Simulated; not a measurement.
# ThSe, PBE: a self-consistent calculation at fixed positions

Program: an electronic-structure code (development build), plane waves with its own PAW datasets. The cell is a known structure type with other elements put in, at an estimated volume. It was generated, and needn't be a real material.

## Input

Lengths are in Å, energies in eV and positions fractional. Keys for the starting density, mixing and convergence are left out.

```yaml
crystal:
  lattice:
    - [0.0, 2.936926, 2.936926]
    - [2.936926, 0.0, 2.936926]
    - [2.936926, 2.936926, 0.0]
  atoms:
    - { symbol: Th, position: [0.0, 0.0, 0.0] }
    - { symbol: Se, position: [0.5, 0.5, 0.5] }
kpoints:
  mp_grid: { grid: [5, 5, 5], shift: [0.0, 0.0, 0.0] }
magnetization:
  spin_polarized: false
scf:
  occupations: { method: gaussian, width: 0.1368 }
  lower_state_search: "off"
hamiltonian:
  pseudopotentials: { kind: paw }
  xc: pbe
basis:
  ecutwfc: 420
```

## Result

- Free energy: -18705.7687 eV per cell, -9352.8843 eV per atom (its zero depends on the PAW datasets)
- Energy extrapolated to zero smearing: -18705.7537 eV per cell
- Valence electrons: 28
- k-points at the start of the run: 10
- Spin: not polarised

Electrons near each atom are the smooth valence density's integral over a sphere (radii in Å: Th 1.40, Se 1.40). The spheres may overlap, only waves up to 11 Å⁻¹ are summed, and the values aren't ionic charges.

| Atom | Electrons |
|---|---|
| Th 1 | 8.66 |
| Se 2 | 15.34 |

Long-wave Fourier components of the smooth valence density, as its integral over the cell times exp(-iG·r), in electrons:

| h k l | d, Å | Re | Im |
|---|---|---|---|
| 0 0 1 | 3.391 | -6.93 | 0.00 |
| 0 1 0 | 3.391 | -6.93 | 0.00 |
| 1 0 0 | 3.391 | -6.93 | 0.00 |
| 1 1 1 | 3.391 | -6.93 | 0.00 |
| 0 1 1 | 2.937 | 14.4 | 0.00 |
| 1 0 1 | 2.937 | 14.4 | 0.00 |
| 1 1 0 | 2.937 | 14.4 | 0.00 |
| 0 1 -1 | 2.077 | 9.36 | 0.00 |
| 1 0 -1 | 2.077 | 9.36 | 0.00 |
| 1 1 2 | 2.077 | 9.36 | 0.00 |
| 1 -1 0 | 2.077 | 9.36 | 0.00 |
| 1 2 1 | 2.077 | 9.36 | 0.00 |
| 2 1 1 | 2.077 | 9.36 | 0.00 |
| 0 1 2 | 1.771 | -6.35 | 0.00 |

This state isn't known to be the ground state.
